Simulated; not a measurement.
# MgO8P2Cs, a composed functional: a self-consistent calculation at fixed positions

Program: an electronic-structure code (development build), plane waves with its own PAW datasets. The cell is a known structure type with other elements put in, then strained and with its atoms displaced. It was generated, and needn't be a real material.

## Input

Lengths are in Å, energies in eV and positions fractional. Keys for the starting density, mixing and convergence are left out.

```yaml
crystal:
  lattice:
    - [4.414044, 2.659314, 0.000663]
    - [4.412756, -2.657176, 0.000313]
    - [0.502148, -0.000468, -8.971829]
  atoms:
    - { symbol: Mg, position: [0.988664, 0.966171, 0.50043] }
    - { symbol: O, position: [0.803296, 0.774919, 0.586285] }
    - { symbol: O, position: [0.159676, 0.237695, 0.428945] }
    - { symbol: O, position: [0.683819, 0.685436, 0.82857] }
    - { symbol: O, position: [0.335472, 0.289336, 0.146259] }
    - { symbol: O, position: [0.283161, 0.800062, 0.651868] }
    - { symbol: O, position: [0.21449, 0.672541, 0.36374] }
    - { symbol: O, position: [0.679652, 0.230118, 0.346434] }
    - { symbol: O, position: [0.793147, 0.301198, 0.640123] }
    - { symbol: P, position: [0.641314, 0.630534, 0.692667] }
    - { symbol: P, position: [0.369841, 0.347876, 0.301599] }
    - { symbol: Cs, position: [0.982616, 0.001217, 0.01099] }
kpoints:
  mp_grid: { grid: [4, 4, 2], shift: [0.0, 0.0, 0.5] }
magnetization:
  spin_polarized: false
scf:
  occupations: { method: methfessel_paxton, width: 0.021 }
  lower_state_search: "off"
hamiltonian:
  pseudopotentials: { kind: paw }
  xc: { exchange: rpw86, correlation: vwn5 }
total_charge: -1
basis:
  ecutwfc: 420
```

## Result

- Free energy: -13951.9197 eV per cell, -1162.6600 eV per atom (its zero depends on the PAW datasets)
- Energy extrapolated to zero smearing: -13951.9195 eV per cell
- Valence electrons: 78
- k-points at the start of the run: 16
- Spin: not polarised

Electrons near each atom are the smooth valence density's integral over a sphere (radii in Å: Mg 1.40, O 0.95, P 1.39, Cs 1.40). The spheres may overlap, only waves up to 11 Å⁻¹ are summed, and the values aren't ionic charges.

| Atom | Electrons |
|---|---|
| Mg 1 | 10.50 |
| O 2 | 5.84 |
| O 3 | 5.60 |
| O 4 | 6.16 |
| O 5 | 5.93 |
| O 6 | 5.73 |
| O 7 | 5.84 |
| O 8 | 5.95 |
| O 9 | 5.81 |
| P 10 | 9.88 |
| P 11 | 9.14 |
| Cs 12 | 6.69 |

Long-wave Fourier components of the smooth valence density, as its integral over the cell times exp(-iG·r), in electrons:

| h k l | d, Å | Re | Im |
|---|---|---|---|
| 0 0 1 | 8.972 | -23.0 | 0.51 |
| 1 0 0 | 4.553 | 8.71 | 1.73 |
| 0 1 0 | 4.551 | 5.75 | 0.56 |
| 0 0 2 | 4.486 | 5.04 | -2.18 |
| 1 1 0 | 4.407 | 13.2 | 2.69 |
| 1 0 1 | 4.108 | -24.0 | 0.46 |
| 0 1 1 | 4.107 | -21.4 | -1.80 |
| 1 1 1 | 4.045 | 8.19 | -1.59 |
| 1 0 -1 | 4.014 | 6.84 | -1.45 |
| 0 1 -1 | 4.012 | 14.3 | -2.30 |
| 1 1 -1 | 3.871 | -26.6 | -0.47 |
| 1 0 2 | 3.243 | 18.7 | -1.43 |
| 0 1 2 | 3.242 | 15.4 | -2.54 |
| 1 1 2 | 3.235 | 3.31 | 3.02 |

This state isn't known to be the ground state.
